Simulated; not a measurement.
# Fe6Ga6Sc, PBE: a self-consistent calculation at fixed positions

Program: an electronic-structure code (development build), plane waves with its own PAW datasets. The cell matches entry 1524060 of the Crystallography Open Database, at 0.980 times its volume per atom.

## Input

Lengths are in Å, energies in eV and positions fractional. Keys for the starting density, mixing and convergence are left out.

```yaml
crystal:
  lattice:
    - [0.0, 0.0, 4.975242]
    - [4.18709, -4.277477, 2.487621]
    - [4.18709, 4.277477, -2.487621]
  atoms:
    - { symbol: Fe, position: [0.5, 0.757, 0.757] }
    - { symbol: Fe, position: [0.5, 0.243, 0.243] }
    - { symbol: Ga, position: [0.335, 0.165, 0.835] }
    - { symbol: Ga, position: [0.665, 0.835, 0.165] }
    - { symbol: Ga, position: [0.0, 0.336, 0.336] }
    - { symbol: Ga, position: [0.0, 0.664, 0.664] }
    - { symbol: Sc, position: [0.0, 0.0, 0.0] }
    - { symbol: Ga, position: [0.345, 0.655, 0.345] }
    - { symbol: Ga, position: [0.655, 0.345, 0.655] }
    - { symbol: Fe, position: [0.5, 0.0, 0.5] }
    - { symbol: Fe, position: [0.0, 0.0, 0.5] }
    - { symbol: Fe, position: [0.5, 0.5, 0.0] }
    - { symbol: Fe, position: [0.0, 0.5, 0.0] }
kpoints:
  mp_grid: { grid: [4, 3, 3], shift: [0.5, 0.0, 0.0] }
magnetization:
  spin_polarized: false
scf:
  occupations: { method: fermi_dirac }
  lower_state_search: "off"
hamiltonian:
  pseudopotentials: { kind: paw }
  xc: pbe
basis:
  ecutwfc: 420
```

## Result

- Free energy: -51718.8815 eV per cell, -3978.3755 eV per atom (its zero depends on the PAW datasets)
- Energy extrapolated to zero smearing: -51718.4743 eV per cell
- Valence electrons: 185
- k-points at the start of the run: 12
- Spin: not polarised

Electrons near each atom are the smooth valence density's integral over a sphere (radii in Å: Fe 1.40, Ga 1.40, Sc 1.40). The spheres may overlap, only waves up to 11 Å⁻¹ are summed, and the values aren't ionic charges.

| Atom | Electrons |
|---|---|
| Fe 1 | 16.14 |
| Fe 2 | 16.14 |
| Ga 3 | 12.39 |
| Ga 4 | 12.39 |
| Ga 5 | 12.24 |
| Ga 6 | 12.24 |
| Sc 7 | 9.48 |
| Ga 8 | 12.31 |
| Ga 9 | 12.31 |
| Fe 10 | 16.09 |
| Fe 11 | 16.09 |
| Fe 12 | 16.09 |
| Fe 13 | 16.09 |

Long-wave Fourier components of the smooth valence density, as its integral over the cell times exp(-iG·r), in electrons:

| h k l | d, Å | Re | Im |
|---|---|---|---|
| 0 0 1 | 5.984 | -2.63 | 0.00 |
| 0 1 0 | 5.984 | -2.63 | 0.00 |
| 1 0 0 | 4.301 | -20.4 | 0.00 |
| 1 1 -1 | 4.301 | -20.4 | 0.00 |
| 0 1 -1 | 4.277 | -15.6 | 0.00 |
| 1 0 -1 | 4.277 | -4.07 | 0.00 |
| 1 1 0 | 4.277 | -4.07 | 0.00 |
| 0 1 1 | 4.187 | -39.7 | 0.00 |
| 1 0 1 | 3.025 | -1.99 | 0.00 |
| 1 1 -2 | 3.025 | -1.99 | 0.00 |
| 1 2 -1 | 3.025 | -1.99 | 0.00 |
| 1 -1 0 | 3.025 | -1.99 | 0.00 |
| 1 0 -2 | 3.000 | 1.10 | 0.00 |
| 1 1 1 | 3.000 | 1.10 | 0.00 |

This state isn't known to be the ground state.
